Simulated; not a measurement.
# In8Cl23Ge, r2SCAN: a self-consistent calculation at fixed positions

Program: an electronic-structure code (development build), plane waves with its own PAW datasets. The cell is a crystal's, with a point defect. It was generated, and needn't be a real material.

## Input

Lengths are in Å, energies in eV and positions fractional. Keys for the starting density, mixing and convergence are left out.

```yaml
crystal:
  lattice:
    - [7.659, 5.686824, 6.127264]
    - [1.08764, -5.534367, 6.053471]
    - [5.2932, -5.578054, -6.126327]
  atoms:
    - { symbol: In, position: [0.088975, 0.852102, 0.925502] }
    - { symbol: In, position: [0.076338, 0.319718, 0.436718] }
    - { symbol: In, position: [0.5897, 0.826536, 0.412481] }
    - { symbol: In, position: [0.598187, 0.318603, 0.948051] }
    - { symbol: In, position: [0.413967, 0.662706, 0.09296] }
    - { symbol: In, position: [0.423588, 0.174199, 0.586296] }
    - { symbol: In, position: [0.907358, 0.665589, 0.576252] }
    - { symbol: In, position: [0.924736, 0.159624, 0.108271] }
    - { symbol: Cl, position: [0.130809, 0.602392, 0.500091] }
    - { symbol: Cl, position: [0.124833, 0.14057, 0.983463] }
    - { symbol: Ge, position: [0.630893, 0.597118, 0.989851] }
    - { symbol: Cl, position: [0.631955, 0.121237, 0.498071] }
    - { symbol: Cl, position: [0.382981, 0.862242, 0.510306] }
    - { symbol: Cl, position: [0.387687, 0.38373, 0.015929] }
    - { symbol: Cl, position: [0.9032, 0.878132, 0.004303] }
    - { symbol: Cl, position: [0.876494, 0.372456, 0.499959] }
    - { symbol: Cl, position: [0.449205, 0.949684, 0.171379] }
    - { symbol: Cl, position: [0.451124, 0.434056, 0.683662] }
    - { symbol: Cl, position: [0.97631, 0.955673, 0.669209] }
    - { symbol: Cl, position: [0.966181, 0.446974, 0.179927] }
    - { symbol: Cl, position: [0.218721, 0.718888, 0.151903] }
    - { symbol: Cl, position: [0.211188, 0.206419, 0.654945] }
    - { symbol: Cl, position: [0.706294, 0.694699, 0.651319] }
    - { symbol: Cl, position: [0.70155, 0.220855, 0.14585] }
    - { symbol: Cl, position: [0.03853, 0.542932, 0.830619] }
    - { symbol: Cl, position: [0.036142, 0.059611, 0.314866] }
    - { symbol: Cl, position: [0.52446, 0.566862, 0.333642] }
    - { symbol: Cl, position: [0.532705, 0.048048, 0.820528] }
    - { symbol: Cl, position: [0.288635, 0.813294, 0.845577] }
    - { symbol: Cl, position: [0.288006, 0.294181, 0.355043] }
    - { symbol: Cl, position: [0.781132, 0.782438, 0.34598] }
    - { symbol: Cl, position: [0.806875, 0.308832, 0.846036] }
kpoints:
  mp_grid: { grid: [2, 3, 2], shift: [0.0, 0.0, 0.0] }
magnetization:
  spin_polarized: false
scf:
  occupations: { method: fermi_dirac, width: 0.014 }
  lower_state_search: "off"
hamiltonian:
  pseudopotentials: { kind: paw }
  xc: r2scan
basis:
  ecutwfc: 500
```

## Result

- Free energy: -74153.7051 eV per cell, -2317.3033 eV per atom (its zero depends on the PAW datasets)
- Energy extrapolated to zero smearing: -74153.6969 eV per cell
- Valence electrons: 279
- k-points at the start of the run: 8
- Spin: not polarised

Electrons near each atom are the smooth valence density's integral over a sphere (radii in Å: In 1.40, Cl 1.28, Ge 1.40). The spheres may overlap, only waves up to 11 Å⁻¹ are summed, and the values aren't ionic charges.

| Atom | Electrons |
|---|---|
| In 1 | 11.33 |
| In 2 | 11.36 |
| In 3 | 11.34 |
| In 4 | 11.79 |
| In 5 | 11.46 |
| In 6 | 11.31 |
| In 7 | 11.20 |
| In 8 | 11.42 |
| Cl 9 | 6.17 |
| Cl 10 | 6.18 |
| Ge 11 | 12.61 |
| Cl 12 | 6.17 |
| Cl 13 | 6.16 |
| Cl 14 | 6.23 |
| Cl 15 | 6.25 |
| Cl 16 | 6.22 |
| Cl 17 | 6.21 |
| Cl 18 | 6.25 |
| Cl 19 | 6.17 |
| Cl 20 | 6.20 |
| Cl 21 | 6.28 |
| Cl 22 | 6.25 |
| Cl 23 | 6.21 |
| Cl 24 | 6.44 |
| Cl 25 | 6.15 |
| Cl 26 | 6.36 |
| Cl 27 | 6.28 |
| Cl 28 | 6.22 |
| Cl 29 | 6.20 |
| Cl 30 | 6.21 |
| Cl 31 | 6.28 |
| Cl 32 | 6.15 |

Long-wave Fourier components of the smooth valence density, as its integral over the cell times exp(-iG·r), in electrons:

| h k l | d, Å | Re | Im |
|---|---|---|---|
| 1 0 0 | 10.827 | -3.81 | 3.63 |
| 0 0 1 | 9.494 | 6.06 | -2.35 |
| 1 0 -1 | 8.284 | -6.43 | 1.81 |
| 0 1 0 | 8.177 | -5.93 | -0.33 |
| 1 1 0 | 7.063 | 3.72 | -13.7 |
| 1 0 1 | 6.366 | -2.92 | 4.04 |
| 0 1 1 | 6.303 | -1.85 | 3.04 |
| 1 -1 0 | 6.094 | 7.72 | -1.61 |
| 0 1 -1 | 6.094 | -5.00 | 2.15 |
| 1 1 -1 | 6.090 | 95.5 | -0.90 |
| 1 -1 -1 | 5.582 | -43.0 | -8.42 |
| 2 0 0 | 5.413 | 42.5 | -6.55 |
| 2 0 -1 | 5.337 | -1.71 | -6.53 |
| 1 1 1 | 5.322 | 50.9 | -11.2 |

This state isn't known to be the ground state.
